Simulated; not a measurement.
# Co2F4, a composed functional: a self-consistent calculation at fixed positions

Program: an electronic-structure code (development build), plane waves with its own PAW datasets. The cell matches entry 9007537 of the Crystallography Open Database, at 1.017 times its volume per atom.

## Input

Lengths are in Å, energies in eV and positions fractional. Keys for the starting density, mixing and convergence are left out.

```yaml
crystal:
  lattice:
    - [4.722462, 0.0, 0.0]
    - [0.0, 4.722462, 0.0]
    - [0.0, 0.0, 3.195713]
  atoms:
    - { symbol: Co, position: [0.0, 0.0, 0.0], spin: 3.0 }
    - { symbol: Co, position: [0.5, 0.5, 0.5], spin: -3.0 }
    - { symbol: F, position: [0.3052, 0.3052, 0.0] }
    - { symbol: F, position: [0.1948, 0.8052, 0.5] }
    - { symbol: F, position: [0.6948, 0.6948, 0.0] }
    - { symbol: F, position: [0.8052, 0.1948, 0.5] }
kpoints:
  mp_grid: { grid: [4, 4, 6], shift: [0, 0, 0] }
magnetization:
  spin_polarized: true
scf:
  occupations: { method: methfessel_paxton, width: 0.1563 }
hamiltonian:
  pseudopotentials: { kind: paw }
  xc:
    exchange: pbe
    correlation: pbe
    exx: { coeff: 0.45, omega: 0.156 }
basis:
  ecutwfc: 420
```

## Result

- Free energy: -13484.9902 eV per cell, -2247.4984 eV per atom (its zero depends on the PAW datasets)
- Energy extrapolated to zero smearing: -13484.9902 eV per cell
- Valence electrons: 62
- k-points at the start of the run: 28
- Spin: collinear
- Total spin moment of the cell: about 0.0 μB

Electrons near each atom are the smooth valence density's integral over a sphere (radii in Å: Co 1.39, F 0.96). The spheres may overlap, only waves up to 11 Å⁻¹ are summed, and the values aren't ionic charges. The spin moments are the program's own, from other spheres that don't overlap.

| Atom | Electrons | Spin moment, μB |
|---|---|---|
| Co 1 | 16.31 | 2.71 |
| Co 2 | 16.31 | -2.71 |
| F 3 | 6.82 | -0.02 |
| F 4 | 6.82 | 0.02 |
| F 5 | 6.82 | -0.02 |
| F 6 | 6.82 | 0.02 |

Long-wave Fourier components of the smooth valence density, as its integral over the cell times exp(-iG·r), in electrons:

| h k l | d, Å | Re | Im |
|---|---|---|---|
| 1 1 0 | 3.339 | 28.6 | 0.00 |
| 1 -1 0 | 3.339 | 28.6 | 0.00 |
| 0 1 1 | 2.647 | 16.3 | 0.00 |
| 0 1 -1 | 2.647 | 16.3 | 0.00 |
| 1 0 1 | 2.647 | 16.3 | 0.00 |
| 1 0 -1 | 2.647 | 16.3 | 0.00 |
| 0 2 0 | 2.361 | 7.33 | 0.00 |
| 2 0 0 | 2.361 | 7.33 | 0.00 |
| 1 1 1 | 2.309 | -16.4 | 0.00 |
| 1 1 -1 | 2.309 | -16.4 | 0.00 |
| 1 -1 1 | 2.309 | 16.4 | 0.00 |
| 1 -1 -1 | 2.309 | 16.4 | 0.00 |
| 1 2 0 | 2.112 | 10.3 | 0.00 |
| 1 -2 0 | 2.112 | -10.3 | 0.00 |

This state isn't known to be the ground state.
